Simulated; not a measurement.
# Ru3LuIn2, r2SCAN with spin-orbit coupling: a self-consistent calculation at fixed positions

Program: an electronic-structure code (development build), plane waves with its own PAW datasets. The cell is a known structure type with other elements put in, then strained and with its atoms displaced. It was generated, and needn't be a real material.

## Input

Lengths are in Å, energies in eV and positions fractional. Keys for the starting density, mixing and convergence are left out.

```yaml
crystal:
  lattice:
    - [3.132838, 5.440281, -0.012139]
    - [-3.118118, 5.431782, -0.019848]
    - [0.004275, -0.010241, 3.470751]
  atoms:
    - { symbol: Ru, position: [0.498198, 0.505055, 0.460413], spin: 2, spin_axis: [0.00123, -0.00295, 0.99999] }
    - { symbol: Ru, position: [0.504825, 0.988461, 0.526529], spin: 2, spin_axis: [0.00123, -0.00295, 0.99999] }
    - { symbol: Ru, position: [0.983246, 0.488244, 0.480624], spin: 2, spin_axis: [0.00123, -0.00295, 0.99999] }
    - { symbol: Lu, position: [0.995603, 0.009829, 0.040524] }
    - { symbol: In, position: [0.308206, 0.342279, 0.018112] }
    - { symbol: In, position: [0.627982, 0.700119, 0.01633] }
kpoints:
  mp_grid: { grid: [4, 4, 5], shift: [0.5, 0.5, 0.5] }
magnetization:
  noncollinear: true
  spin_orbit: true
scf:
  occupations: { method: fermi_dirac }
hamiltonian:
  pseudopotentials: { kind: paw_fr }
  xc: r2scan
basis:
  ecutwfc: 500
```

## Result

- Free energy: -43571.5095 eV per cell, -7261.9183 eV per atom (its zero depends on the PAW datasets)
- Energy extrapolated to zero smearing: -43571.4161 eV per cell
- Valence electrons: 99
- k-points at the start of the run: 80
- Spin: spinor wavefunctions
- Total spin moment of the cell: about (0.0, 0.0, 0.7) μB

Electrons near each atom are the smooth valence density's integral over a sphere (radii in Å: Ru 1.40, Lu 1.40, In 1.40). The spheres may overlap, only waves up to 11 Å⁻¹ are summed, and the values aren't ionic charges. The spin moments are the program's own, under a smooth weight round each atom that overlaps its neighbours', so an atom can show some of a neighbour's spin and they needn't add up to the total.

| Atom | Electrons | Spin moment (x, y, z), μB |
|---|---|---|
| Ru 1 | 15.25 | 0.00, 0.00, 0.25 |
| Ru 2 | 15.39 | 0.00, 0.00, 0.22 |
| Ru 3 | 15.22 | 0.00, 0.00, 0.26 |
| Lu 4 | 22.56 | 0.00, 0.00, -0.04 |
| In 5 | 12.10 | 0.00, 0.00, 0.01 |
| In 6 | 12.37 | 0.00, 0.00, 0.01 |

Long-wave Fourier components of the smooth valence density, as its integral over the cell times exp(-iG·r), in electrons:

| h k l | d, Å | Re | Im |
|---|---|---|---|
| 1 1 0 | 5.436 | -3.11 | -4.80 |
| 1 0 0 | 5.425 | -3.34 | -0.01 |
| 0 1 0 | 5.413 | -1.18 | 0.30 |
| 0 0 1 | 3.471 | 2.49 | -8.75 |
| 2 1 0 | 3.139 | 22.9 | 1.44 |
| 1 2 0 | 3.131 | 22.6 | -0.85 |
| 1 -1 0 | 3.126 | 22.0 | 7.87 |
| 1 1 -1 | 2.933 | 18.3 | 7.39 |
| 0 1 -1 | 2.928 | 19.5 | -2.01 |
| 1 0 -1 | 2.925 | 17.8 | 1.53 |
| 1 0 1 | 2.923 | 17.6 | -6.09 |
| 1 1 1 | 2.917 | 17.5 | -4.99 |
| 0 1 1 | 2.915 | 18.7 | 1.08 |
| 2 2 0 | 2.718 | 35.7 | 1.52 |

This state isn't known to be the ground state.
